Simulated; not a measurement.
# SnAg4As3, a composed functional: a self-consistent calculation at fixed positions

Program: an electronic-structure code (development build), plane waves with its own PAW datasets. The cell is a known structure type with other elements put in, at an estimated volume. It was generated, and needn't be a real material.

## Input

Lengths are in Å, energies in eV and positions fractional. Keys for the starting density, mixing and convergence are left out.

```yaml
crystal:
  lattice:
    - [4.141238, 0.0, 0.0]
    - [0.0, 4.141238, 0.0]
    - [0.0, 0.0, 10.280127]
  atoms:
    - { symbol: Sn, position: [0.0, 0.0, 0.5] }
    - { symbol: Ag, position: [0.0, 0.5, 0.15912] }
    - { symbol: Ag, position: [0.5, 0.0, 0.15912] }
    - { symbol: Ag, position: [0.0, 0.5, 0.84088] }
    - { symbol: Ag, position: [0.5, 0.0, 0.84088] }
    - { symbol: As, position: [0.5, 0.5, 0.29233] }
    - { symbol: As, position: [0.5, 0.5, 0.70767] }
    - { symbol: As, position: [0.0, 0.0, 0.0] }
kpoints:
  mp_grid: { grid: [4, 4, 2], shift: [0.5, 0.5, 0.0] }
magnetization:
  spin_polarized: false
scf:
  occupations: { method: fermi_dirac, width: 0.1198 }
  lower_state_search: "off"
hamiltonian:
  pseudopotentials: { kind: paw }
  xc:
    exchange: { pbe: { weight: 1.0, kappa: 1.211, mu: 0.2563 } }
    correlation: lyp
basis:
  ecutwfc: 420
```

## Result

- Free energy: -51183.3187 eV per cell, -6397.9148 eV per atom (its zero depends on the PAW datasets)
- Energy extrapolated to zero smearing: -51183.1994 eV per cell
- Valence electrons: 135
- k-points at the start of the run: 6
- Spin: not polarised

Electrons near each atom are the smooth valence density's integral over a sphere (radii in Å: Sn 1.40, Ag 1.40, As 1.40). The spheres may overlap, only waves up to 11 Å⁻¹ are summed, and the values aren't ionic charges.

| Atom | Electrons |
|---|---|
| Sn 1 | 11.90 |
| Ag 2 | 18.30 |
| Ag 3 | 18.30 |
| Ag 4 | 18.30 |
| Ag 5 | 18.30 |
| As 6 | 14.20 |
| As 7 | 14.20 |
| As 8 | 14.26 |

Long-wave Fourier components of the smooth valence density, as its integral over the cell times exp(-iG·r), in electrons:

| h k l | d, Å | Re | Im |
|---|---|---|---|
| 0 0 1 | 10.280 | 33.1 | 0.00 |
| 0 0 2 | 5.140 | -25.3 | 0.00 |
| 0 1 0 | 4.141 | -1.93 | 0.00 |
| 1 0 0 | 4.141 | -1.93 | 0.00 |
| 0 1 1 | 3.841 | 8.03 | 0.00 |
| 0 1 -1 | 3.841 | 8.03 | 0.00 |
| 1 0 1 | 3.841 | 8.03 | 0.00 |
| 1 0 -1 | 3.841 | 8.03 | 0.00 |
| 0 0 3 | 3.427 | -36.8 | 0.00 |
| 0 1 2 | 3.225 | 37.2 | 0.00 |
| 0 1 -2 | 3.225 | 37.2 | 0.00 |
| 1 0 2 | 3.225 | 37.2 | 0.00 |
| 1 0 -2 | 3.225 | 37.2 | 0.00 |
| 1 1 0 | 2.928 | -12.0 | 0.00 |

This state isn't known to be the ground state.
